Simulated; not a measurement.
# CoN6C6H3, PBE: a self-consistent calculation at fixed positions

Program: an electronic-structure code (development build), plane waves with its own PAW datasets. The cell is strained, with displaced atoms. It was generated, and needn't be a real material.

## Input

Lengths are in Å, energies in eV and positions fractional. Keys for the starting density, mixing and convergence are left out.

```yaml
crystal:
  lattice:
    - [6.572555, -0.042931, -0.097597]
    - [-3.323457, 5.578506, 0.03516]
    - [-0.087047, -0.014046, 5.933629]
  atoms:
    - { symbol: Co, position: [0.002323, 0.007502, 0.996942] }
    - { symbol: "N", position: [0.380135, 0.008188, 0.314804] }
    - { symbol: "N", position: [0.00099, 0.370117, 0.327424] }
    - { symbol: "N", position: [0.627855, 0.627683, 0.326414] }
    - { symbol: "N", position: [0.998005, 0.621394, 0.675613] }
    - { symbol: "N", position: [0.628234, 0.002764, 0.681503] }
    - { symbol: "N", position: [0.372452, 0.371494, 0.675556] }
    - { symbol: C, position: [0.237379, 0.99755, 0.19089] }
    - { symbol: C, position: [0.99944, 0.239295, 0.197374] }
    - { symbol: C, position: [0.758396, 0.74868, 0.192397] }
    - { symbol: C, position: [0.994815, 0.766134, 0.806121] }
    - { symbol: C, position: [0.764119, 0.998453, 0.806299] }
    - { symbol: C, position: [0.238018, 0.236235, 0.819354] }
    - { symbol: H, position: [0.506467, 0.001696, 0.499557] }
    - { symbol: H, position: [0.003021, 0.502627, 0.502227] }
    - { symbol: H, position: [0.496804, 0.495298, 0.499352] }
kpoints:
  mp_grid: { grid: [3, 3, 3], shift: [0.0, 0.0, 0.0] }
magnetization:
  spin_polarized: false
scf:
  occupations: { method: fermi_dirac }
  lower_state_search: "off"
hamiltonian:
  pseudopotentials: { kind: paw }
  xc: pbe
basis:
  ecutwfc: 420
```

## Result

- Free energy: -8977.7018 eV per cell, -561.1064 eV per atom (its zero depends on the PAW datasets)
- Energy extrapolated to zero smearing: -8977.7018 eV per cell
- Valence electrons: 74
- k-points at the start of the run: 14
- Spin: not polarised

Electrons near each atom are the smooth valence density's integral over a sphere (radii in Å: Co 1.39, N 1.02, C 1.06, H 0.66). The spheres may overlap, only waves up to 11 Å⁻¹ are summed, and the values aren't ionic charges.

| Atom | Electrons |
|---|---|
| Co 1 | 18.14 |
| N 2 | 5.38 |
| N 3 | 5.39 |
| N 4 | 5.39 |
| N 5 | 5.20 |
| N 6 | 5.38 |
| N 7 | 5.21 |
| C 8 | 4.65 |
| C 9 | 4.63 |
| C 10 | 4.61 |
| C 11 | 4.30 |
| C 12 | 4.65 |
| C 13 | 4.40 |
| H 14 | 0.61 |
| H 15 | 0.63 |
| H 16 | 0.62 |

Long-wave Fourier components of the smooth valence density, as the integral over the cell of the density times exp(-iG·r), in electrons:

| h k l | d, Å | Re | Im |
|---|---|---|---|
| 0 0 1 | 5.932 | 8.53 | 0.21 |
| 1 -1 0 | 5.689 | 18.9 | 0.37 |
| 1 0 0 | 5.623 | 18.6 | 0.10 |
| 0 1 0 | 5.557 | 18.5 | -1.17 |
| 1 -1 -1 | 4.154 | 19.0 | -0.17 |
| 1 0 -1 | 4.139 | 18.6 | -1.08 |
| 0 1 -1 | 4.066 | 19.1 | -0.97 |
| 1 -1 1 | 4.059 | 18.3 | 0.46 |
| 0 1 1 | 4.045 | 18.8 | -0.15 |
| 1 0 1 | 4.025 | 17.9 | -0.07 |
| 2 -1 0 | 3.285 | -1.19 | 0.52 |
| 1 -2 0 | 3.245 | -1.68 | 0.60 |
| 1 1 0 | 3.209 | -1.88 | -0.91 |
| 0 0 2 | 2.966 | -7.99 | 0.73 |

This state isn't known to be the ground state. Spin polarisation was switched off, and a magnetic state may lie much lower.
